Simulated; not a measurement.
# Pd3La, PBE: a self-consistent calculation at fixed positions

Program: an electronic-structure code (development build), plane waves with its own PAW datasets. The cell is a known structure type with other elements put in, then strained and with its atoms displaced. It was generated, and needn't be a real material.

## Input

Lengths are in Å, energies in eV and positions fractional. Keys for the starting density, mixing and convergence are left out.

```yaml
crystal:
  lattice:
    - [4.161598, 0.023595, 0.033299]
    - [0.023595, 4.233692, -0.011611]
    - [0.033299, -0.011611, 4.238272]
  atoms:
    - { symbol: Pd, position: [0.006799, 0.51408, 0.459481] }
    - { symbol: Pd, position: [0.494433, 0.98964, 0.470351] }
    - { symbol: Pd, position: [0.489161, 0.507479, 0.005521] }
    - { symbol: La, position: [0.99029, 0.000312, 0.993037] }
kpoints:
  mp_grid: { grid: [4, 4, 4], shift: [0.0, 0.5, 0.5] }
magnetization:
  spin_polarized: false
scf:
  occupations: { method: fermi_dirac }
  lower_state_search: "off"
hamiltonian:
  pseudopotentials: { kind: paw }
  xc: pbe
basis:
  ecutwfc: 420
```

## Result

- Free energy: -27171.6947 eV per cell, -6792.9237 eV per atom (its zero depends on the PAW datasets)
- Energy extrapolated to zero smearing: -27171.6647 eV per cell
- Valence electrons: 65
- k-points at the start of the run: 32
- Spin: not polarised

Electrons near each atom are the smooth valence density's integral over a sphere (radii in Å: Pd 1.40, La 1.40). The spheres may overlap, only waves up to 11 Å⁻¹ are summed, and the values aren't ionic charges.

| Atom | Electrons |
|---|---|
| Pd 1 | 17.30 |
| Pd 2 | 17.30 |
| Pd 3 | 17.30 |
| La 4 | 8.42 |

Long-wave Fourier components of the smooth valence density, as its integral over the cell times exp(-iG·r), in electrons:

| h k l | d, Å | Re | Im |
|---|---|---|---|
| 0 0 1 | 4.238 | -7.31 | -6.52 |
| 0 1 0 | 4.233 | -7.97 | 2.87 |
| 1 0 0 | 4.161 | -7.99 | -1.69 |
| 0 1 -1 | 3.003 | -8.24 | -2.54 |
| 1 0 1 | 2.993 | -7.65 | 0.12 |
| 0 1 1 | 2.987 | -7.38 | 0.14 |
| 1 1 0 | 2.985 | -7.47 | 0.85 |
| 1 -1 0 | 2.951 | -7.66 | 1.38 |
| 1 0 -1 | 2.946 | -7.15 | 0.53 |
| 1 1 1 | 2.449 | 31.0 | 4.05 |
| 1 -1 1 | 2.439 | 30.7 | 5.40 |
| 1 1 -1 | 2.432 | 30.4 | -3.86 |
| 1 -1 -1 | 2.405 | 30.2 | -2.53 |
| 0 0 2 | 2.119 | 24.2 | 6.44 |

This state isn't known to be the ground state.
